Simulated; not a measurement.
# CuRuF3, PBE with spin-orbit coupling: a self-consistent calculation at fixed positions

Program: an electronic-structure code (development build), plane waves with its own PAW datasets. The cell is a known structure type with other elements put in, at an estimated volume. It was generated, and needn't be a real material.

## Input

Lengths are in Å, energies in eV and positions fractional. Keys for the starting density, mixing and convergence are left out.

```yaml
crystal:
  lattice:
    - [3.5322522, 0.0, 0.0]
    - [0.0, 3.5322522, 0.0]
    - [0.0, 0.0, 3.5322522]
  atoms:
    - { symbol: Cu, position: [0.5, 0.5, 0.5], spin: 1, spin_axis: [0.0, 0.0, 1.0] }
    - { symbol: Ru, position: [0.0, 0.0, 0.0], spin: -2, spin_axis: [0.0, 0.0, 1.0] }
    - { symbol: F, position: [0.5, 0.0, 0.0] }
    - { symbol: F, position: [0.0, 0.5, 0.0] }
    - { symbol: F, position: [0.0, 0.0, 0.5] }
kpoints:
  mp_grid: { grid: [5, 5, 5], shift: [0.0, 0.0, 0.0] }
magnetization:
  noncollinear: true
  spin_orbit: true
scf:
  occupations: { method: gaussian, width: 0.0766 }
hamiltonian:
  pseudopotentials: { kind: paw_fr }
  xc: pbe
basis:
  ecutwfc: 420
```

## Result

- Free energy: -14919.0893 eV per cell, -2983.8179 eV per atom (its zero depends on the PAW datasets)
- Energy extrapolated to zero smearing: -14919.0869 eV per cell
- Valence electrons: 56
- k-points at the start of the run: 18
- Spin: spinor wavefunctions
- Total spin moment of the cell: about (0.0, 0.0, -0.4) μB

Electrons near each atom are the smooth valence density's integral over a sphere (radii in Å: Cu 1.40, Ru 1.40, F 0.96). The spheres may overlap, only waves up to 11 Å⁻¹ are summed, and the values aren't ionic charges. The spin moments are the program's own, under a smooth weight round each atom that overlaps its neighbours', so an atom can show some of a neighbour's spin and they needn't add up to the total.

| Atom | Electrons | Spin moment (x, y, z), μB |
|---|---|---|
| Cu 1 | 18.31 | 0.00, 0.00, -0.01 |
| Ru 2 | 18.44 | 0.00, 0.00, -0.30 |
| F 3 | 7.05 | 0.00, 0.00, -0.09 |
| F 4 | 7.05 | 0.00, 0.00, -0.09 |
| F 5 | 7.05 | 0.00, 0.00, -0.09 |

Long-wave Fourier components of the smooth valence density, as its integral over the cell times exp(-iG·r), in electrons:

| h k l | d, Å | Re | Im |
|---|---|---|---|
| 0 0 1 | 3.532 | 1.15 | 0.00 |
| 0 1 0 | 3.532 | 1.15 | 0.00 |
| 1 0 0 | 3.532 | 1.15 | 0.00 |
| 0 1 1 | 2.498 | 16.6 | 0.00 |
| 0 1 -1 | 2.498 | 16.6 | 0.00 |
| 1 0 1 | 2.498 | 16.6 | 0.00 |
| 1 0 -1 | 2.498 | 16.6 | 0.00 |
| 1 1 0 | 2.498 | 16.6 | 0.00 |
| 1 -1 0 | 2.498 | 16.6 | 0.00 |
| 1 1 1 | 2.039 | -17.8 | 0.00 |
| 1 1 -1 | 2.039 | -17.8 | 0.00 |
| 1 -1 1 | 2.039 | -17.8 | 0.00 |
| 1 -1 -1 | 2.039 | -17.8 | 0.00 |
| 0 0 2 | 1.766 | 25.3 | 0.00 |

This state isn't known to be the ground state.
